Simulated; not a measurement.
# Pb2Nb6, PBEsol: a self-consistent calculation at fixed positions

Program: an electronic-structure code (development build), plane waves with its own PAW datasets. The cell matches entry 1522362 of the Crystallography Open Database, at 1.012 times its volume per atom.

## Input

Lengths are in Å, energies in eV and positions fractional. Keys for the starting density, mixing and convergence are left out.

```yaml
crystal:
  lattice:
    - [5.340675, 0.0, 0.0]
    - [0.0, 5.340675, 0.0]
    - [0.0, 0.0, 5.340675]
  atoms:
    - { symbol: Pb, position: [0.0, 0.0, 0.0] }
    - { symbol: Pb, position: [0.5, 0.5, 0.5] }
    - { symbol: Nb, position: [0.25, 0.0, 0.5] }
    - { symbol: Nb, position: [0.5, 0.75, 0.0] }
    - { symbol: Nb, position: [0.75, 0.0, 0.5] }
    - { symbol: Nb, position: [0.5, 0.25, 0.0] }
    - { symbol: Nb, position: [0.0, 0.5, 0.75] }
    - { symbol: Nb, position: [0.0, 0.5, 0.25] }
kpoints:
  mp_grid: { grid: [4, 4, 4], shift: [0.5, 0.5, 0.5] }
magnetization:
  spin_polarized: false
scf:
  occupations: { method: gaussian, width: 0.0838 }
  lower_state_search: "off"
hamiltonian:
  pseudopotentials: { kind: paw }
  xc: pbesol
basis:
  ecutwfc: 420
```

## Result

- Free energy: -50482.0672 eV per cell, -6310.2584 eV per atom (its zero depends on the PAW datasets)
- Energy extrapolated to zero smearing: -50482.0366 eV per cell
- Valence electrons: 106
- k-points at the start of the run: 4
- Spin: not polarised

Electrons near each atom are the smooth valence density's integral over a sphere (radii in Å: Pb 1.40, Nb 1.40). The spheres may overlap, only waves up to 11 Å⁻¹ are summed, and the values aren't ionic charges.

| Atom | Electrons |
|---|---|
| Pb 1 | 12.41 |
| Pb 2 | 12.41 |
| Nb 3 | 11.41 |
| Nb 4 | 11.41 |
| Nb 5 | 11.41 |
| Nb 6 | 11.41 |
| Nb 7 | 11.41 |
| Nb 8 | 11.41 |

Long-wave Fourier components of the smooth valence density, as its integral over the cell times exp(-iG·r), in electrons:

| h k l | d, Å | Re | Im |
|---|---|---|---|
| 0 1 1 | 3.776 | 1.45 | 0.00 |
| 0 1 -1 | 3.776 | 1.45 | 0.00 |
| 1 0 1 | 3.776 | 1.45 | 0.00 |
| 1 0 -1 | 3.776 | 1.45 | 0.00 |
| 1 1 0 | 3.776 | 1.45 | 0.00 |
| 1 -1 0 | 3.776 | 1.45 | 0.00 |
| 0 0 2 | 2.670 | 25.0 | 0.00 |
| 0 2 0 | 2.670 | 25.0 | 0.00 |
| 2 0 0 | 2.670 | 25.0 | 0.00 |
| 0 1 2 | 2.388 | 19.9 | 0.00 |
| 0 1 -2 | 2.388 | 19.9 | 0.00 |
| 0 2 1 | 2.388 | -19.9 | 0.00 |
| 0 2 -1 | 2.388 | -19.9 | 0.00 |
| 1 0 2 | 2.388 | -19.9 | 0.00 |

This state isn't known to be the ground state.
